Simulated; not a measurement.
# Cd4Pr2, PBE +U: a self-consistent calculation at fixed positions

Program: an electronic-structure code (development build), plane waves with its own PAW datasets. The cell is strained, with displaced atoms. It was generated, and needn't be a real material.

## Input

Lengths are in Å, energies in eV and positions fractional. Keys for the starting density, mixing and convergence are left out.

```yaml
crystal:
  lattice:
    - [5.146957, 0.180137, 0.097704]
    - [-2.350731, 4.299604, 3.38423]
    - [2.484218, -4.304674, 3.488361]
  atoms:
    - { symbol: Cd, position: [0.421997, 0.098307, 0.364251] }
    - { symbol: Cd, position: [0.303743, 0.513881, 0.954905] }
    - { symbol: Cd, position: [0.691994, 0.469594, 0.112998] }
    - { symbol: Cd, position: [0.662668, 0.896397, 0.618431] }
    - { symbol: Pr, position: [0.98567, 0.956193, 0.989871] }
    - { symbol: Pr, position: [0.005553, 0.534309, 0.497036] }
kpoints:
  mp_grid: { grid: [4, 4, 4], shift: [0.0, 0.5, 0.5] }
magnetization:
  spin_polarized: true
scf:
  occupations: { method: fermi_dirac, width: 0.0271 }
hamiltonian:
  pseudopotentials: { kind: paw }
  xc: pbe
  hubbard:
    projectors: all-electron-ortho-atomic
    sites: [{ species: Pr, l: f, u_eff: 4.67 }]
basis:
  ecutwfc: 420
```

## Result

- Free energy: -46886.4672 eV per cell, -7814.4112 eV per atom (its zero depends on the PAW datasets)
- Energy extrapolated to zero smearing: -46886.4636 eV per cell
- Valence electrons: 106
- k-points at the start of the run: 32
- Spin: collinear
- Total spin moment of the cell: about 4.5 μB

Electrons near each atom are the smooth valence density's integral over a sphere (radii in Å: Cd 1.40, Pr 1.40). The spheres may overlap, only waves up to 11 Å⁻¹ are summed, and the values aren't ionic charges. The spin moments are the program's own, from other spheres that don't overlap.

| Atom | Electrons | Spin moment, μB |
|---|---|---|
| Cd 1 | 18.78 | 0.00 |
| Cd 2 | 18.86 | 0.00 |
| Cd 3 | 18.93 | 0.00 |
| Cd 4 | 18.79 | 0.00 |
| Pr 5 | 10.45 | 2.07 |
| Pr 6 | 10.44 | 2.08 |

Long-wave Fourier components of the smooth valence density, as its integral over the cell times exp(-iG·r), in electrons:

| h k l | d, Å | Re | Im |
|---|---|---|---|
| 0 0 1 | 5.416 | 5.67 | -7.41 |
| 0 1 0 | 5.398 | -6.55 | 3.40 |
| 1 0 0 | 4.574 | -17.5 | 6.72 |
| 0 1 -1 | 4.384 | -13.6 | -6.96 |
| 1 -1 1 | 4.301 | -10.9 | 7.22 |
| 1 0 1 | 4.191 | 4.98 | 0.33 |
| 1 -1 0 | 4.039 | 1.23 | -1.54 |
| 0 1 1 | 3.434 | -43.3 | 3.27 |
| 1 1 0 | 3.117 | -13.8 | 11.2 |
| 1 0 -1 | 3.059 | 5.96 | -12.7 |
| 1 -1 2 | 2.949 | 9.31 | 2.33 |
| 1 -2 1 | 2.889 | -13.9 | -1.27 |
| 1 1 1 | 2.790 | 24.3 | -2.05 |
| 1 0 2 | 2.729 | 40.6 | -7.82 |

This state isn't known to be the ground state. An open f shell has many self-consistent states, and a run often ends in a higher one.
